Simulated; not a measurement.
# TbRh3B2, a composed functional: a self-consistent calculation at fixed positions

Program: an electronic-structure code (development build), plane waves with its own PAW datasets. The cell is a known structure type with other elements put in, then strained and with its atoms displaced. It was generated, and needn't be a real material.

## Input

Lengths are in Å, energies in eV and positions fractional. Keys for the starting density, mixing and convergence are left out.

```yaml
crystal:
  lattice:
    - [2.712441, 4.676388, -0.208612]
    - [2.47646, -4.539697, 0.10688]
    - [0.077124, 0.106111, -3.124764]
  atoms:
    - { symbol: Tb, position: [0.980947, 0.988782, 0.998371] }
    - { symbol: Rh, position: [0.498327, 0.491013, 0.503402] }
    - { symbol: Rh, position: [0.510669, 0.002266, 0.495314] }
    - { symbol: Rh, position: [0.986972, 0.498094, 0.495322] }
    - { symbol: B, position: [0.336183, 0.672173, 0.996736] }
    - { symbol: B, position: [0.664376, 0.332797, 0.006406] }
kpoints:
  mp_grid: { grid: [4, 4, 6], shift: [0.0, 0.0, 0.5] }
magnetization:
  spin_polarized: false
scf:
  occupations: { method: fermi_dirac }
  lower_state_search: "off"
hamiltonian:
  pseudopotentials: { kind: paw }
  xc: { exchange: b88, correlation: none }
basis:
  ecutwfc: 420
```

## Result

- Free energy: -29235.5660 eV per cell, -4872.5943 eV per atom (its zero depends on the PAW datasets)
- Energy extrapolated to zero smearing: -29235.3711 eV per cell
- Valence electrons: 76
- k-points at the start of the run: 48
- Spin: not polarised

Electrons near each atom are the smooth valence density's integral over a sphere (radii in Å: Tb 1.40, Rh 1.40, B 1.15). The spheres may overlap, only waves up to 11 Å⁻¹ are summed, and the values aren't ionic charges.

| Atom | Electrons |
|---|---|
| Tb 1 | 17.04 |
| Rh 2 | 16.82 |
| Rh 3 | 16.94 |
| Rh 4 | 16.80 |
| B 5 | 3.11 |
| B 6 | 3.27 |

Long-wave Fourier components of the smooth valence density, as its integral over the cell times exp(-iG·r), in electrons:

| h k l | d, Å | Re | Im |
|---|---|---|---|
| 1 0 0 | 4.612 | -1.18 | 3.72 |
| 1 -1 0 | 4.596 | -0.98 | -0.17 |
| 0 1 0 | 4.420 | -0.90 | -0.05 |
| 0 0 1 | 3.117 | -18.2 | -0.33 |
| 2 -1 0 | 2.696 | 2.97 | -0.47 |
| 1 0 1 | 2.671 | 19.1 | -0.15 |
| 1 -1 1 | 2.663 | 18.9 | 2.00 |
| 1 1 0 | 2.590 | 2.77 | 2.40 |
| 1 -2 0 | 2.582 | 2.93 | 1.71 |
| 0 1 1 | 2.552 | 18.2 | 1.39 |
| 0 1 -1 | 2.543 | 18.3 | 1.56 |
| 1 -1 -1 | 2.504 | 17.9 | 0.20 |
| 1 0 -1 | 2.502 | 17.7 | 0.02 |
| 2 0 0 | 2.306 | 32.3 | 2.58 |

This state isn't known to be the ground state.
